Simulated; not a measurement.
# Te4Au2I2, revPBE: a self-consistent calculation at fixed positions

Program: an electronic-structure code (development build), plane waves with its own PAW datasets. The cell is strained, with displaced atoms. It was generated, and needn't be a real material.

## Input

Lengths are in Å, energies in eV and positions fractional. Keys for the starting density, mixing and convergence are left out.

```yaml
crystal:
  lattice:
    - [4.109346, -0.015253, -0.026413]
    - [-0.047304, 12.321577, 0.158601]
    - [-0.030873, 0.059776, 4.730151]
  atoms:
    - { symbol: Te, position: [0.46873, 0.074532, 0.179216] }
    - { symbol: Te, position: [0.536087, 0.41144, 0.1884] }
    - { symbol: Te, position: [0.529795, 0.916256, 0.81742] }
    - { symbol: Te, position: [0.495363, 0.588629, 0.798527] }
    - { symbol: Au, position: [0.000136, 0.9912, 0.49798] }
    - { symbol: Au, position: [0.986343, 0.503537, 0.481912] }
    - { symbol: I, position: [0.992959, 0.245572, 0.768753] }
    - { symbol: I, position: [0.002363, 0.739971, 0.267953] }
kpoints:
  mp_grid: { grid: [5, 2, 4], shift: [0.5, 0.5, 0.5] }
magnetization:
  spin_polarized: false
scf:
  occupations: { method: fermi_dirac }
  lower_state_search: "off"
hamiltonian:
  pseudopotentials: { kind: paw }
  xc: revpbe
basis:
  ecutwfc: 420
```

## Result

- Free energy: -69302.7924 eV per cell, -8662.8491 eV per atom (its zero depends on the PAW datasets)
- Energy extrapolated to zero smearing: -69302.7685 eV per cell
- Valence electrons: 136
- k-points at the start of the run: 20
- Spin: not polarised

Electrons near each atom are the smooth valence density's integral over a sphere (radii in Å: Te 1.40, Au 1.40, I 1.40). The spheres may overlap, only waves up to 11 Å⁻¹ are summed, and the values aren't ionic charges.

| Atom | Electrons |
|---|---|
| Te 1 | 14.08 |
| Te 2 | 14.02 |
| Te 3 | 14.11 |
| Te 4 | 13.99 |
| Au 5 | 17.92 |
| Au 6 | 17.89 |
| I 7 | 15.05 |
| I 8 | 15.07 |

Long-wave Fourier components of the smooth valence density, as its integral over the cell times exp(-iG·r), in electrons:

| h k l | d, Å | Re | Im |
|---|---|---|---|
| 0 1 0 | 12.318 | 0.29 | 2.18 |
| 0 2 0 | 6.159 | 30.9 | -0.71 |
| 0 0 1 | 4.729 | -11.7 | -1.48 |
| 0 1 1 | 4.453 | 5.72 | -2.31 |
| 0 1 -1 | 4.378 | -1.62 | -6.67 |
| 1 0 0 | 4.109 | 8.47 | 3.76 |
| 0 3 0 | 4.106 | 5.25 | 3.68 |
| 1 -1 0 | 3.906 | -1.12 | -3.55 |
| 1 1 0 | 3.889 | -0.77 | -2.87 |
| 0 2 1 | 3.798 | -18.3 | -2.56 |
| 0 2 -1 | 3.705 | -19.9 | 2.62 |
| 1 -2 0 | 3.430 | -11.1 | 3.04 |
| 1 2 0 | 3.407 | -22.1 | -0.16 |
| 0 3 1 | 3.140 | -55.2 | -4.36 |

This state isn't known to be the ground state.
